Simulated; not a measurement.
# Co2Si2Pr2, PBE: a self-consistent calculation at fixed positions

Program: an electronic-structure code (development build), plane waves with its own PAW datasets. The cell is a known structure type with other elements put in, then strained and with its atoms displaced. It was generated, and needn't be a real material.

## Input

Lengths are in Å, energies in eV and positions fractional. Keys for the starting density, mixing and convergence are left out.

```yaml
crystal:
  lattice:
    - [4.212085, 0.046669, 0.018586]
    - [0.046669, 4.202655, 0.00445]
    - [0.030712, 0.007354, 6.736228]
  atoms:
    - { symbol: Co, position: [0.999927, 0.001375, 0.000743] }
    - { symbol: Co, position: [0.504345, 0.505688, 0.000965] }
    - { symbol: Si, position: [0.985434, 0.495048, 0.836403] }
    - { symbol: Si, position: [0.501641, 0.983124, 0.166834] }
    - { symbol: Pr, position: [0.001928, 0.494589, 0.325435] }
    - { symbol: Pr, position: [0.515923, 0.991883, 0.664931] }
kpoints:
  mp_grid: { grid: [4, 4, 3], shift: [0.0, 0.0, 0.5] }
magnetization:
  spin_polarized: false
scf:
  occupations: { method: fermi_dirac }
  lower_state_search: "off"
hamiltonian:
  pseudopotentials: { kind: paw }
  xc: pbe
basis:
  ecutwfc: 420
```

## Result

- Free energy: -25395.6597 eV per cell, -4232.6099 eV per atom (its zero depends on the PAW datasets)
- Energy extrapolated to zero smearing: -25395.1877 eV per cell
- Valence electrons: 68
- k-points at the start of the run: 26
- Spin: not polarised

Electrons near each atom are the smooth valence density's integral over a sphere (radii in Å: Co 1.39, Si 1.40, Pr 1.40). The spheres may overlap, only waves up to 11 Å⁻¹ are summed, and the values aren't ionic charges.

| Atom | Electrons |
|---|---|
| Co 1 | 16.88 |
| Co 2 | 16.89 |
| Si 3 | 3.54 |
| Si 4 | 3.54 |
| Pr 5 | 10.44 |
| Pr 6 | 10.43 |

Long-wave Fourier components of the smooth valence density, as its integral over the cell times exp(-iG·r), in electrons:

| h k l | d, Å | Re | Im |
|---|---|---|---|
| 0 0 1 | 6.736 | 24.8 | -0.52 |
| 1 0 0 | 4.211 | 0.04 | 1.36 |
| 0 1 0 | 4.202 | -0.01 | 0.71 |
| 1 0 1 | 3.585 | -0.42 | -9.14 |
| 0 1 1 | 3.568 | -0.71 | 9.69 |
| 0 1 -1 | 3.562 | -0.08 | -8.95 |
| 1 0 -1 | 3.557 | 1.18 | 9.39 |
| 0 0 2 | 3.368 | 18.0 | -0.68 |
| 1 1 0 | 3.008 | 12.0 | -1.03 |
| 1 -1 0 | 2.942 | 12.3 | 1.34 |
| 1 1 1 | 2.755 | 27.7 | -1.02 |
| 1 1 -1 | 2.739 | 28.2 | -1.07 |
| 1 -1 1 | 2.701 | 27.3 | -0.16 |
| 1 -1 -1 | 2.691 | 27.9 | -0.27 |

This state isn't known to be the ground state.
